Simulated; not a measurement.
# GdO2Rb, HSE06: a self-consistent calculation at fixed positions

Program: an electronic-structure code (development build), plane waves with its own PAW datasets. The cell matches entry 1534332 of the Crystallography Open Database, at 1.032 times its volume per atom.

## Input

Lengths are in Å, energies in eV and positions fractional. Keys for the starting density, mixing and convergence are left out.

```yaml
crystal:
  lattice:
    - [1.79268114, 1.03500557, 6.59539921]
    - [-1.79268114, 1.03500557, 6.59539921]
    - [0.0, -2.07001113, 6.59539921]
  atoms:
    - { symbol: Gd, position: [0.5, 0.5, 0.5], spin: 7.0 }
    - { symbol: O, position: [0.22, 0.22, 0.22] }
    - { symbol: O, position: [0.78, 0.78, 0.78] }
    - { symbol: Rb, position: [0.0, 0.0, 0.0] }
kpoints:
  mp_grid: { grid: [4, 4, 4], shift: [0, 0, 0] }
magnetization:
  spin_polarized: true
scf:
  occupations: { method: fermi_dirac }
hamiltonian:
  pseudopotentials: { kind: paw }
  xc: hse06
basis:
  ecutwfc: 420
```

## Result

The hybrid ran on the mesh above. Its free energy and density were then corrected to a 6×6×6 mesh, by adding the change that a PBE run showed between the two meshes.

- Free energy: -13744.6479 eV per cell, -3436.1620 eV per atom (its zero depends on the PAW datasets)
- Valence electrons: 39
- k-points at the start of the run: 13
- Spin: collinear
- Total spin moment of the cell: about 7.0 μB

Electrons near each atom are the smooth valence density's integral over a sphere (radii in Å: Gd 1.40, O 0.95, Rb 1.40). The spheres may overlap, only waves up to 11 Å⁻¹ are summed, and the values aren't ionic charges. The spin moments are the program's own, from other spheres that don't overlap.

| Atom | Electrons | Spin moment, μB |
|---|---|---|
| Gd 1 | 15.81 | 6.87 |
| O 2 | 5.70 | -0.02 |
| O 3 | 5.70 | -0.02 |
| Rb 4 | 7.49 | 0.00 |

Long-wave Fourier components of the smooth valence density, as its integral over the cell times exp(-iG·r), in electrons:

| h k l | d, Å | Re | Im |
|---|---|---|---|
| 1 1 1 | 6.595 | -14.5 | 0.00 |
| 2 2 2 | 3.298 | 11.6 | 0.00 |
| 0 1 0 | 3.067 | -4.52 | 0.00 |
| 1 0 0 | 3.067 | -4.52 | 0.00 |
| 0 0 1 | 3.067 | -4.52 | 0.00 |
| 0 1 1 | 2.962 | 5.87 | 0.00 |
| 1 1 0 | 2.962 | 5.87 | 0.00 |
| 1 0 1 | 2.962 | 5.87 | 0.00 |
| 1 2 1 | 2.630 | 18.9 | 0.00 |
| 2 1 1 | 2.630 | 18.9 | 0.00 |
| 1 1 2 | 2.630 | 18.9 | 0.00 |
| 2 2 1 | 2.443 | 0.68 | 0.00 |
| 1 2 2 | 2.443 | 0.68 | 0.00 |
| 2 1 2 | 2.443 | 0.68 | 0.00 |

This state isn't known to be the ground state.
